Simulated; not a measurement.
# Mn2Si2Nb, a composed functional: a self-consistent calculation at fixed positions

Program: an electronic-structure code (development build), plane waves with its own PAW datasets. The cell is a known structure type with other elements put in, then strained and with its atoms displaced. It was generated, and needn't be a real material.

## Input

Lengths are in Å, energies in eV and positions fractional. Keys for the starting density, mixing and convergence are left out.

```yaml
crystal:
  lattice:
    - [0.004807, 3.786573, 0.006043]
    - [3.780417, 0.004807, -0.015078]
    - [1.911074, 1.88829, -4.611035]
  atoms:
    - { symbol: Mn, position: [0.808597, 0.204003, 0.474491], spin: 4.5 }
    - { symbol: Mn, position: [0.256419, 0.829085, 0.442347], spin: 4.5 }
    - { symbol: Si, position: [0.368258, 0.409822, 0.217222] }
    - { symbol: Si, position: [0.586657, 0.618565, 0.75645] }
    - { symbol: Nb, position: [0.996836, 0.013781, 0.984534], spin: 1.0 }
kpoints:
  mp_grid: { grid: [5, 5, 4], shift: [0, 0, 0] }
magnetization:
  spin_polarized: true
scf:
  occupations: { method: fermi_dirac }
hamiltonian:
  pseudopotentials: { kind: paw }
  xc: { preset: r2scan0, exx: 0.096 }
basis:
  ecutwfc: 500
```

## Result

- Free energy: -13646.2116 eV per cell, -2729.2423 eV per atom (its zero depends on the PAW datasets)
- Energy extrapolated to zero smearing: -13646.1812 eV per cell
- Valence electrons: 51
- k-points at the start of the run: 51
- Spin: collinear
- Total spin moment of the cell: about 4.8 μB

Electrons near each atom are the smooth valence density's integral over a sphere (radii in Å: Mn 1.40, Si 1.40, Nb 1.40). The spheres may overlap, only waves up to 11 Å⁻¹ are summed, and the values aren't ionic charges. The spin moments are the program's own, from other spheres that don't overlap.

| Atom | Electrons | Spin moment, μB |
|---|---|---|
| Mn 1 | 15.47 | 2.29 |
| Mn 2 | 15.45 | 2.29 |
| Si 3 | 4.77 | -0.04 |
| Si 4 | 4.20 | -0.05 |
| Nb 5 | 11.19 | -0.07 |

Long-wave Fourier components of the smooth valence density, as its integral over the cell times exp(-iG·r), in electrons:

| h k l | d, Å | Re | Im |
|---|---|---|---|
| 0 0 1 | 4.606 | -14.4 | -5.61 |
| 0 1 1 | 3.507 | -0.96 | -0.93 |
| 1 0 0 | 3.506 | 9.10 | -0.99 |
| 1 0 1 | 3.498 | -0.49 | 0.05 |
| 0 1 0 | 3.487 | 14.0 | -1.38 |
| 1 1 1 | 2.679 | -11.8 | 1.32 |
| 1 -1 0 | 2.672 | -8.97 | 2.67 |
| 0 1 2 | 2.393 | 8.57 | 1.93 |
| 1 0 -1 | 2.389 | 4.40 | 0.20 |
| 1 0 2 | 2.381 | 11.3 | 3.21 |
| 0 1 -1 | 2.374 | -2.61 | 2.06 |
| 1 -1 -1 | 2.319 | 19.2 | -5.43 |
| 1 1 2 | 2.319 | 21.6 | 4.24 |
| 1 1 0 | 2.312 | 20.7 | -5.40 |

This state isn't known to be the ground state.
